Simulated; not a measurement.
# Mo2Au4, r2SCAN: a self-consistent calculation at fixed positions

Program: an electronic-structure code (development build), plane waves with its own PAW datasets. The cell is a known structure type with other elements put in, at an estimated volume. It was generated, and needn't be a real material.

## Input

Lengths are in Å, energies in eV and positions fractional. Keys for the starting density, mixing and convergence are left out.

```yaml
crystal:
  lattice:
    - [5.84535256, 0.0, 0.0]
    - [0.0, 5.84535256, 0.0]
    - [0.0, 0.0, 3.39291665]
  atoms:
    - { symbol: Mo, position: [0.0, 0.0, 0.0] }
    - { symbol: Mo, position: [0.5, 0.5, 0.5] }
    - { symbol: Au, position: [0.3018, 0.3018, 0.0] }
    - { symbol: Au, position: [0.1982, 0.8018, 0.5] }
    - { symbol: Au, position: [0.6982, 0.6982, 0.0] }
    - { symbol: Au, position: [0.8018, 0.1982, 0.5] }
kpoints:
  mp_grid: { grid: [3, 3, 5], shift: [0.5, 0.5, 0.0] }
magnetization:
  spin_polarized: false
scf:
  occupations: { method: fermi_dirac }
  lower_state_search: "off"
hamiltonian:
  pseudopotentials: { kind: paw }
  xc: r2scan
basis:
  ecutwfc: 500
```

## Result

- Free energy: -62579.4311 eV per cell, -10429.9052 eV per atom (its zero depends on the PAW datasets)
- Energy extrapolated to zero smearing: -62579.3222 eV per cell
- Valence electrons: 104
- k-points at the start of the run: 9
- Spin: not polarised

Electrons near each atom are the smooth valence density's integral over a sphere (radii in Å: Mo 1.40, Au 1.40). The spheres may overlap, only waves up to 11 Å⁻¹ are summed, and the values aren't ionic charges.

| Atom | Electrons |
|---|---|
| Mo 1 | 13.41 |
| Mo 2 | 13.41 |
| Au 3 | 18.26 |
| Au 4 | 18.26 |
| Au 5 | 18.26 |
| Au 6 | 18.26 |

Long-wave Fourier components of the smooth valence density, as its integral over the cell times exp(-iG·r), in electrons:

| h k l | d, Å | Re | Im |
|---|---|---|---|
| 1 1 0 | 4.133 | 25.8 | 0.00 |
| 1 -1 0 | 4.133 | 25.8 | 0.00 |
| 0 1 1 | 2.934 | 0.23 | 0.00 |
| 0 1 -1 | 2.934 | 0.23 | 0.00 |
| 1 0 1 | 2.934 | 0.23 | 0.00 |
| 1 0 -1 | 2.934 | 0.23 | 0.00 |
| 0 2 0 | 2.923 | -21.1 | 0.00 |
| 2 0 0 | 2.923 | -21.1 | 0.00 |
| 1 1 1 | 2.623 | -36.8 | 0.00 |
| 1 1 -1 | 2.623 | -36.8 | 0.00 |
| 1 -1 1 | 2.623 | 36.8 | 0.00 |
| 1 -1 -1 | 2.623 | 36.8 | 0.00 |
| 1 2 0 | 2.614 | 23.5 | 0.00 |
| 1 -2 0 | 2.614 | -23.5 | 0.00 |

This state isn't known to be the ground state.
